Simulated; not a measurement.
# La3Mg4Li4, PBE with spin-orbit coupling: a self-consistent calculation at fixed positions

Program: an electronic-structure code (development build), plane waves with its own PAW datasets. The cell is a known structure type with other elements put in, at an estimated volume. It was generated, and needn't be a real material.

## Input

Lengths are in Å, energies in eV and positions fractional. Keys for the starting density, mixing and convergence are left out.

```yaml
crystal:
  lattice:
    - [0.0, 6.89128, 0.0]
    - [4.485047, 0.0, 0.0]
    - [2.242524, 3.44564, -7.454868]
  atoms:
    - { symbol: La, position: [0.0, 0.0, 0.0] }
    - { symbol: La, position: [0.36734, 0.86734, 0.26532] }
    - { symbol: La, position: [0.63266, 0.13266, 0.73468] }
    - { symbol: Mg, position: [0.68203, 0.5, 0.0] }
    - { symbol: Mg, position: [0.31797, 0.5, 0.0] }
    - { symbol: Mg, position: [0.21293, 0.21293, 0.57414] }
    - { symbol: Mg, position: [0.78707, 0.78707, 0.42586] }
    - { symbol: Li, position: [0.6411, 0.3304, 0.3392] }
    - { symbol: Li, position: [0.0197, 0.3304, 0.3392] }
    - { symbol: Li, position: [0.3589, 0.6696, 0.6608] }
    - { symbol: Li, position: [0.9803, 0.6696, 0.6608] }
kpoints:
  mp_grid: { grid: [3, 4, 3], shift: [0.0, 0.0, 0.0] }
magnetization:
  noncollinear: true
  spin_orbit: true
scf:
  occupations: { method: fermi_dirac }
hamiltonian:
  pseudopotentials: { kind: paw_fr }
  xc: pbe
basis:
  ecutwfc: 420
```

## Result

- Free energy: -27277.8582 eV per cell, -2479.8053 eV per atom (its zero depends on the PAW datasets)
- Energy extrapolated to zero smearing: -27277.6761 eV per cell
- Valence electrons: 85
- k-points at the start of the run: 36 (the crystal's symmetry wasn't imposed)
- Spin: spinor wavefunctions, with every site's spin moment under 0.01 μB

Electrons near each atom are the smooth valence density's integral over a sphere (radii in Å: La 1.40, Mg 1.40, Li 1.40). The spheres may overlap, only waves up to 11 Å⁻¹ are summed, and the values aren't ionic charges.

| Atom | Electrons |
|---|---|
| La 1 | 8.30 |
| La 2 | 8.31 |
| La 3 | 8.31 |
| Mg 4 | 9.18 |
| Mg 5 | 9.18 |
| Mg 6 | 9.08 |
| Mg 7 | 9.08 |
| Li 8 | 2.90 |
| Li 9 | 2.90 |
| Li 10 | 2.90 |
| Li 11 | 2.90 |

Long-wave Fourier components of the smooth valence density, as its integral over the cell times exp(-iG·r), in electrons:

| h k l | d, Å | Re | Im |
|---|---|---|---|
| 0 0 1 | 7.455 | 3.60 | 0.00 |
| 1 0 0 | 6.255 | -4.39 | 0.00 |
| 1 0 1 | 6.255 | -4.39 | 0.00 |
| 0 1 1 | 4.295 | -1.96 | 0.00 |
| 0 1 0 | 4.295 | -1.96 | 0.00 |
| 1 0 2 | 4.031 | -4.62 | 0.00 |
| 1 0 -1 | 4.031 | -4.62 | 0.00 |
| 1 1 1 | 3.759 | 13.4 | 0.00 |
| 1 -1 0 | 3.759 | 13.4 | 0.00 |
| 0 0 2 | 3.727 | 15.9 | 0.00 |
| 2 0 1 | 3.446 | 14.1 | 0.00 |
| 1 1 2 | 3.357 | 0.04 | 0.00 |
| 1 -1 -1 | 3.357 | 0.04 | 0.00 |
| 1 1 0 | 3.357 | 0.04 | 0.00 |

This state isn't known to be the ground state.
